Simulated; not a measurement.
# ZnI2, a composed functional: a self-consistent calculation at fixed positions

Program: an electronic-structure code (development build), plane waves with its own PAW datasets. The cell is a known structure type with other elements put in, then strained and with its atoms displaced. It was generated, and needn't be a real material.

## Input

Lengths are in Å, energies in eV and positions fractional. Keys for the starting density, mixing and convergence are left out.

```yaml
crystal:
  lattice:
    - [-0.12253, 3.846347, 3.753802]
    - [3.968082, -0.209636, 3.840908]
    - [3.868029, 3.833401, -0.109584]
  atoms:
    - { symbol: Zn, position: [0.021611, 0.990065, 0.003971] }
    - { symbol: I, position: [0.245229, 0.279217, 0.246203] }
    - { symbol: I, position: [0.766179, 0.749026, 0.756898] }
kpoints:
  mp_grid: { grid: [2, 2, 2], shift: [0, 0, 0] }
magnetization:
  spin_polarized: false
scf:
  occupations: { method: fermi_dirac }
hamiltonian:
  pseudopotentials: { kind: paw }
  xc:
    exchange: pbe
    correlation: pbe
    exx: [{ coeff: 0.27, omega: 0.467 }, { coeff: 0.104 }]
basis:
  ecutwfc: 420
```

## Result

The hybrid ran on the mesh above. Its free energy and density were then corrected to a 4×4×4 mesh, by adding the change that a PBE run showed between the two meshes.

- Free energy: -18353.4539 eV per cell, -6117.8180 eV per atom (its zero depends on the PAW datasets)
- Valence electrons: 46
- k-points at the start of the run: 8
- Spin: not polarised

Electrons near each atom are the smooth valence density's integral over a sphere (radii in Å: Zn 1.40, I 1.40). The spheres may overlap, only waves up to 11 Å⁻¹ are summed, and the values aren't ionic charges.

| Atom | Electrons |
|---|---|
| Zn 1 | 10.48 |
| I 2 | 15.01 |
| I 3 | 15.01 |

Long-wave Fourier components of the smooth valence density, as the integral over the cell of the density times exp(-iG·r), in electrons:

| h k l | d, Å | Re | Im |
|---|---|---|---|
| 0 1 0 | 4.682 | 7.37 | 0.84 |
| 1 0 0 | 4.543 | 11.5 | -1.39 |
| 0 0 1 | 4.531 | 10.7 | -0.25 |
| 1 1 1 | 4.361 | 9.50 | -0.93 |
| 0 1 1 | 3.974 | -15.2 | 2.80 |
| 1 0 1 | 3.936 | -15.2 | -0.40 |
| 1 1 0 | 3.848 | -14.9 | 2.35 |
| 1 -1 0 | 2.879 | 27.1 | -0.61 |
| 0 1 -1 | 2.824 | 26.9 | -0.78 |
| 1 0 -1 | 2.776 | 26.7 | -1.38 |
| 1 2 1 | 2.754 | 26.1 | -4.38 |
| 1 1 2 | 2.721 | 26.1 | -3.61 |
| 2 1 1 | 2.685 | 25.5 | -4.90 |
| 1 -1 1 | 2.442 | 10.4 | -1.53 |

This state isn't known to be the ground state.
